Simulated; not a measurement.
# ScOs3, r2SCAN: a self-consistent calculation at fixed positions

Program: an electronic-structure code (development build), plane waves with its own PAW datasets. The cell is a known structure type with other elements put in, then strained and with its atoms displaced. It was generated, and needn't be a real material.

## Input

Lengths are in Å, energies in eV and positions fractional. Keys for the starting density, mixing and convergence are left out.

```yaml
crystal:
  lattice:
    - [3.824861, -0.033079, 0.005215]
    - [-0.033079, 3.895665, 0.026128]
    - [0.005215, 0.026128, 3.850375]
  atoms:
    - { symbol: Sc, position: [0.007462, 0.021671, 0.970646] }
    - { symbol: Os, position: [0.031054, 0.511945, 0.482018] }
    - { symbol: Os, position: [0.518689, 0.996896, 0.490823] }
    - { symbol: Os, position: [0.504202, 0.535001, 0.996162] }
kpoints:
  mp_grid: { grid: [5, 5, 5], shift: [0.5, 0.5, 0.5] }
magnetization:
  spin_polarized: false
scf:
  occupations: { method: fermi_dirac, width: 0.0177 }
  lower_state_search: "off"
hamiltonian:
  pseudopotentials: { kind: paw }
  xc: r2scan
basis:
  ecutwfc: 500
```

## Result

- Free energy: -36332.7355 eV per cell, -9083.1839 eV per atom (its zero depends on the PAW datasets)
- Energy extrapolated to zero smearing: -36332.7315 eV per cell
- Valence electrons: 59
- k-points at the start of the run: 63
- Spin: not polarised

Electrons near each atom are the smooth valence density's integral over a sphere (radii in Å: Sc 1.40, Os 1.40). The spheres may overlap, only waves up to 11 Å⁻¹ are summed, and the values aren't ionic charges.

| Atom | Electrons |
|---|---|
| Sc 1 | 10.32 |
| Os 2 | 15.17 |
| Os 3 | 15.18 |
| Os 4 | 15.19 |

Long-wave Fourier components of the smooth valence density, as its integral over the cell times exp(-iG·r), in electrons:

| h k l | d, Å | Re | Im |
|---|---|---|---|
| 0 1 0 | 3.895 | -3.27 | 2.49 |
| 0 0 1 | 3.850 | -3.53 | -0.21 |
| 1 0 0 | 3.824 | -3.60 | -0.93 |
| 0 1 1 | 2.757 | -2.22 | 1.58 |
| 1 -1 0 | 2.753 | -2.42 | 4.30 |
| 0 1 -1 | 2.720 | -2.55 | -1.12 |
| 1 0 1 | 2.717 | -2.39 | 1.03 |
| 1 0 -1 | 2.709 | -2.21 | 0.13 |
| 1 1 0 | 2.706 | -2.32 | -0.08 |
| 1 -1 -1 | 2.247 | 23.0 | -2.04 |
| 1 -1 1 | 2.231 | 22.8 | 2.07 |
| 1 1 1 | 2.226 | 22.8 | -2.55 |
| 1 1 -1 | 2.202 | 21.6 | -6.44 |
| 0 2 0 | 1.948 | 17.7 | -3.59 |

This state isn't known to be the ground state.
